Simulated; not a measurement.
# In3Dy3Pt3, PBE: a self-consistent calculation at fixed positions

Program: an electronic-structure code (development build), plane waves with its own PAW datasets. The cell matches entry 1524354 of the Crystallography Open Database, at 0.999 times its volume per atom.

## Input

Lengths are in Å, energies in eV and positions fractional. Keys for the starting density, mixing and convergence are left out.

```yaml
crystal:
  lattice:
    - [3.788476, 6.561831, 0.0]
    - [-3.788476, 6.561831, 0.0]
    - [0.0, 0.0, 3.848452]
  atoms:
    - { symbol: In, position: [0.245, 0.755, 0.0] }
    - { symbol: In, position: [0.755, 0.0, 0.0] }
    - { symbol: In, position: [0.0, 0.245, 0.0] }
    - { symbol: Dy, position: [0.585, 0.415, 0.5] }
    - { symbol: Dy, position: [0.415, 0.0, 0.5] }
    - { symbol: Dy, position: [0.0, 0.585, 0.5] }
    - { symbol: Pt, position: [0.3333, 0.3334, 0.0] }
    - { symbol: Pt, position: [0.6667, 0.6666, 0.0] }
    - { symbol: Pt, position: [0.0, 0.0, 0.5] }
kpoints:
  mp_grid: { grid: [3, 3, 5], shift: [0.0, 0.0, 0.0] }
magnetization:
  spin_polarized: false
scf:
  occupations: { method: fermi_dirac }
  lower_state_search: "off"
hamiltonian:
  pseudopotentials: { kind: paw }
  xc: pbe
basis:
  ecutwfc: 420
```

## Result

- Free energy: -86176.2103 eV per cell, -9575.1345 eV per atom (its zero depends on the PAW datasets)
- Energy extrapolated to zero smearing: -86175.0601 eV per cell
- Valence electrons: 153
- k-points at the start of the run: 12
- Spin: not polarised

Electrons near each atom are the smooth valence density's integral over a sphere (radii in Å: In 1.40, Dy 1.40, Pt 1.40). The spheres may overlap, only waves up to 11 Å⁻¹ are summed, and the values aren't ionic charges.

| Atom | Electrons |
|---|---|
| In 1 | 11.66 |
| In 2 | 11.65 |
| In 3 | 11.66 |
| Dy 4 | 17.94 |
| Dy 5 | 17.94 |
| Dy 6 | 17.94 |
| Pt 7 | 17.01 |
| Pt 8 | 17.01 |
| Pt 9 | 17.22 |

Long-wave Fourier components of the smooth valence density, as its integral over the cell times exp(-iG·r), in electrons:

| h k l | d, Å | Re | Im |
|---|---|---|---|
| 0 1 0 | 6.562 | -0.76 | 0.00 |
| 1 0 0 | 6.562 | -0.75 | 0.00 |
| 1 1 0 | 6.562 | -0.75 | 0.00 |
| 0 0 1 | 3.849 | -3.64 | 0.00 |
| 1 -1 0 | 3.788 | 12.5 | -10.2 |
| 1 2 0 | 3.788 | 12.5 | -10.2 |
| 2 1 0 | 3.788 | 12.5 | 10.2 |
| 0 1 1 | 3.320 | -5.34 | 0.00 |
| 0 1 -1 | 3.320 | -5.34 | 0.00 |
| 1 0 1 | 3.320 | -5.33 | 0.00 |
| 1 0 -1 | 3.320 | -5.33 | 0.00 |
| 1 1 1 | 3.320 | -5.33 | 0.00 |
| 1 1 -1 | 3.320 | -5.33 | 0.00 |
| 0 2 0 | 3.281 | 18.3 | 0.00 |

This state isn't known to be the ground state.
